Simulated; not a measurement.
# F6K4C2, PBE: a self-consistent calculation at fixed positions

Program: an electronic-structure code (development build), plane waves with its own PAW datasets. The cell is a known structure type with other elements put in, at an estimated volume. It was generated, and needn't be a real material.

## Input

Lengths are in Å, energies in eV and positions fractional. Keys for the starting density, mixing and convergence are left out.

```yaml
crystal:
  lattice:
    - [5.815467, 0.0, 0.0]
    - [2.907733, -5.082769, 0.0]
    - [0.851528, 0.0, -7.141116]
  atoms:
    - { symbol: F, position: [0.202, 0.596, 0.25] }
    - { symbol: F, position: [0.798, 0.404, 0.75] }
    - { symbol: K, position: [0.332, 0.336, 0.75] }
    - { symbol: K, position: [0.668, 0.664, 0.25] }
    - { symbol: F, position: [0.573, 0.21, 0.293] }
    - { symbol: F, position: [0.217, 0.21, 0.207] }
    - { symbol: F, position: [0.427, 0.79, 0.707] }
    - { symbol: F, position: [0.783, 0.79, 0.793] }
    - { symbol: K, position: [0.0, 0.0, 0.5] }
    - { symbol: K, position: [0.0, 0.0, 0.0] }
    - { symbol: C, position: [0.333, 0.334, 0.25] }
    - { symbol: C, position: [0.667, 0.666, 0.75] }
kpoints:
  mp_grid: { grid: [4, 4, 3], shift: [0.0, 0.5, 0.5] }
magnetization:
  spin_polarized: false
scf:
  occupations: { method: fermi_dirac }
  lower_state_search: "off"
hamiltonian:
  pseudopotentials: { kind: paw }
  xc: pbe
basis:
  ecutwfc: 420
```

## Result

- Free energy: -11489.8457 eV per cell, -957.4871 eV per atom (its zero depends on the PAW datasets)
- Energy extrapolated to zero smearing: -11489.7554 eV per cell
- Valence electrons: 86
- k-points at the start of the run: 16
- Spin: not polarised

Electrons near each atom are the smooth valence density's integral over a sphere (radii in Å: F 0.96, K 1.40, C 1.06). The spheres may overlap, only waves up to 11 Å⁻¹ are summed, and the values aren't ionic charges.

| Atom | Electrons |
|---|---|
| F 1 | 6.90 |
| F 2 | 6.90 |
| K 3 | 7.85 |
| K 4 | 7.85 |
| F 5 | 6.96 |
| F 6 | 6.96 |
| F 7 | 6.96 |
| F 8 | 6.96 |
| K 9 | 7.87 |
| K 10 | 7.87 |
| C 11 | 6.09 |
| C 12 | 6.09 |

Long-wave Fourier components of the smooth valence density, as its integral over the cell times exp(-iG·r), in electrons:

| h k l | d, Å | Re | Im |
|---|---|---|---|
| 0 1 0 | 5.083 | -0.80 | 0.00 |
| 1 0 0 | 5.021 | -1.23 | 0.00 |
| 1 1 0 | 5.021 | -1.23 | 0.00 |
| 1 0 1 | 4.322 | -8.57 | 0.00 |
| 1 1 1 | 4.322 | 8.57 | 0.00 |
| 0 1 1 | 4.141 | -9.84 | 0.00 |
| 0 1 -1 | 4.141 | 9.84 | 0.00 |
| 1 0 -1 | 3.922 | 14.9 | 0.00 |
| 1 1 -1 | 3.922 | -14.9 | 0.00 |
| 0 0 2 | 3.571 | -35.9 | 0.00 |
| 1 0 2 | 3.062 | 12.5 | 0.00 |
| 1 1 2 | 3.062 | 12.5 | 0.00 |
| 1 2 0 | 2.922 | 19.3 | 0.00 |
| 1 -1 0 | 2.922 | 19.3 | 0.00 |

This state isn't known to be the ground state.
